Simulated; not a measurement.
# SnH6K2O6, PBE: a self-consistent calculation at fixed positions

Program: an electronic-structure code (development build), plane waves with its own PAW datasets. The cell is strained, with displaced atoms. It was generated, and needn't be a real material.

## Input

Lengths are in Å, energies in eV and positions fractional. Keys for the starting density, mixing and convergence are left out.

```yaml
crystal:
  lattice:
    - [3.319253, 2.003358, 4.35889]
    - [-3.331915, 1.929017, 4.401453]
    - [-0.070712, -3.944149, 4.385372]
  atoms:
    - { symbol: Sn, position: [0.004288, 0.007115, 0.997513] }
    - { symbol: H, position: [0.23611, 0.365943, 0.802234] }
    - { symbol: H, position: [0.800785, 0.236141, 0.363494] }
    - { symbol: H, position: [0.362684, 0.791421, 0.235758] }
    - { symbol: H, position: [0.76539, 0.649913, 0.197226] }
    - { symbol: H, position: [0.198156, 0.75743, 0.647396] }
    - { symbol: H, position: [0.63558, 0.204451, 0.761471] }
    - { symbol: K, position: [0.287368, 0.288776, 0.281515] }
    - { symbol: K, position: [0.7076, 0.711174, 0.720331] }
    - { symbol: O, position: [0.293809, 0.178409, 0.807293] }
    - { symbol: O, position: [0.799424, 0.301291, 0.173019] }
    - { symbol: O, position: [0.191729, 0.792323, 0.298153] }
    - { symbol: O, position: [0.696869, 0.823329, 0.198261] }
    - { symbol: O, position: [0.206427, 0.70785, 0.820507] }
    - { symbol: O, position: [0.82138, 0.195636, 0.715323] }
kpoints:
  mp_grid: { grid: [4, 4, 4], shift: [0.0, 0.0, 0.5] }
magnetization:
  spin_polarized: false
scf:
  occupations: { method: fermi_dirac }
  lower_state_search: "off"
hamiltonian:
  pseudopotentials: { kind: paw }
  xc: pbe
basis:
  ecutwfc: 420
```

## Result

- Free energy: -12604.4778 eV per cell, -840.2985 eV per atom (its zero depends on the PAW datasets)
- Energy extrapolated to zero smearing: -12604.4778 eV per cell
- Valence electrons: 74
- k-points at the start of the run: 32
- Spin: not polarised

Electrons near each atom are the smooth valence density's integral over a sphere (radii in Å: Sn 1.40, H 0.66, K 1.40, O 0.95). The spheres may overlap, only waves up to 11 Å⁻¹ are summed, and the values aren't ionic charges.

| Atom | Electrons |
|---|---|
| Sn 1 | 12.48 |
| H 2 | 0.93 |
| H 3 | 0.86 |
| H 4 | 1.12 |
| H 5 | 1.11 |
| H 6 | 1.04 |
| H 7 | 0.94 |
| K 8 | 7.83 |
| K 9 | 7.83 |
| O 10 | 5.80 |
| O 11 | 5.75 |
| O 12 | 5.84 |
| O 13 | 5.82 |
| O 14 | 5.83 |
| O 15 | 5.81 |

Long-wave Fourier components of the smooth valence density, as its integral over the cell times exp(-iG·r), in electrons:

| h k l | d, Å | Re | Im |
|---|---|---|---|
| 0 0 1 | 5.393 | 14.1 | 0.34 |
| 1 0 0 | 5.322 | 11.6 | -0.70 |
| 0 1 0 | 5.281 | 12.3 | -0.19 |
| 0 1 1 | 4.396 | 8.48 | -0.43 |
| 1 1 0 | 4.391 | 8.60 | -1.52 |
| 1 1 1 | 4.382 | 10.3 | -0.31 |
| 1 0 1 | 4.302 | 7.86 | 0.75 |
| 1 0 -1 | 3.423 | 9.61 | -0.33 |
| 0 1 -1 | 3.357 | 9.17 | -1.55 |
| 1 -1 0 | 3.325 | 8.57 | 1.13 |
| 1 1 -1 | 2.882 | 5.85 | -1.56 |
| 1 1 2 | 2.874 | 4.69 | 0.37 |
| 1 2 1 | 2.865 | 4.42 | -0.36 |
| 1 -1 -1 | 2.863 | 6.39 | -0.36 |

This state isn't known to be the ground state.
